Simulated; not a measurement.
# As4Na4Li4, a composed functional: a self-consistent calculation at fixed positions

Program: an electronic-structure code (development build), plane waves with its own PAW datasets. The cell is a known structure type with other elements put in, at an estimated volume. It was generated, and needn't be a real material.

## Input

Lengths are in Å, energies in eV and positions fractional. Keys for the starting density, mixing and convergence are left out.

```yaml
crystal:
  lattice:
    - [7.158533, 0.0, 0.0]
    - [0.0, 4.276623, 0.0]
    - [0.0, 0.0, 7.7745]
  atoms:
    - { symbol: As, position: [0.2486, 0.25, 0.8934] }
    - { symbol: As, position: [0.2514, 0.75, 0.3934] }
    - { symbol: As, position: [0.7486, 0.25, 0.6066] }
    - { symbol: As, position: [0.7514, 0.75, 0.1066] }
    - { symbol: Na, position: [0.0134, 0.25, 0.1947] }
    - { symbol: Na, position: [0.4866, 0.75, 0.6947] }
    - { symbol: Na, position: [0.5134, 0.25, 0.3053] }
    - { symbol: Na, position: [0.9866, 0.75, 0.8053] }
    - { symbol: Li, position: [0.1567, 0.25, 0.5751] }
    - { symbol: Li, position: [0.3433, 0.75, 0.0751] }
    - { symbol: Li, position: [0.6567, 0.25, 0.9249] }
    - { symbol: Li, position: [0.8433, 0.75, 0.4249] }
kpoints:
  mp_grid: { grid: [3, 4, 3], shift: [0.5, 0.0, 0.0] }
magnetization:
  spin_polarized: false
scf:
  occupations: { method: cold, width: 0.0146 }
  lower_state_search: "off"
hamiltonian:
  pseudopotentials: { kind: paw }
  xc: { exchange: r2scan, correlation: pbesol }
basis:
  ecutwfc: 500
```

## Result

- Free energy: -26270.5814 eV per cell, -2189.2151 eV per atom (its zero depends on the PAW datasets)
- Energy extrapolated to zero smearing: -26270.5809 eV per cell
- Valence electrons: 108
- k-points at the start of the run: 12
- Spin: not polarised

Electrons near each atom are the smooth valence density's integral over a sphere (radii in Å: As 1.40, Na 1.40, Li 1.40). The spheres may overlap, only waves up to 11 Å⁻¹ are summed, and the values aren't ionic charges.

| Atom | Electrons |
|---|---|
| As 1 | 13.99 |
| As 2 | 13.99 |
| As 3 | 13.99 |
| As 4 | 13.99 |
| Na 5 | 8.31 |
| Na 6 | 8.31 |
| Na 7 | 8.31 |
| Na 8 | 8.31 |
| Li 9 | 2.73 |
| Li 10 | 2.73 |
| Li 11 | 2.73 |
| Li 12 | 2.73 |

Long-wave Fourier components of the smooth valence density, as its integral over the cell times exp(-iG·r), in electrons:

| h k l | d, Å | Re | Im |
|---|---|---|---|
| 1 0 1 | 5.266 | 6.35 | 0.00 |
| 1 0 -1 | 5.266 | 6.35 | 0.00 |
| 0 0 2 | 3.887 | -6.78 | 0.00 |
| 0 1 1 | 3.747 | 5.26 | 0.00 |
| 0 1 -1 | 3.747 | -5.26 | 0.00 |
| 2 0 0 | 3.579 | -20.3 | 0.00 |
| 1 0 2 | 3.416 | 35.7 | 0.00 |
| 1 0 -2 | 3.416 | -35.7 | 0.00 |
| 1 1 1 | 3.320 | -28.7 | 0.00 |
| 1 1 -1 | 3.320 | -28.7 | 0.00 |
| 1 -1 1 | 3.320 | 28.7 | 0.00 |
| 1 -1 -1 | 3.320 | 28.7 | 0.00 |
| 2 0 1 | 3.251 | -0.58 | 0.00 |
| 2 0 -1 | 3.251 | 0.58 | 0.00 |

This state isn't known to be the ground state.
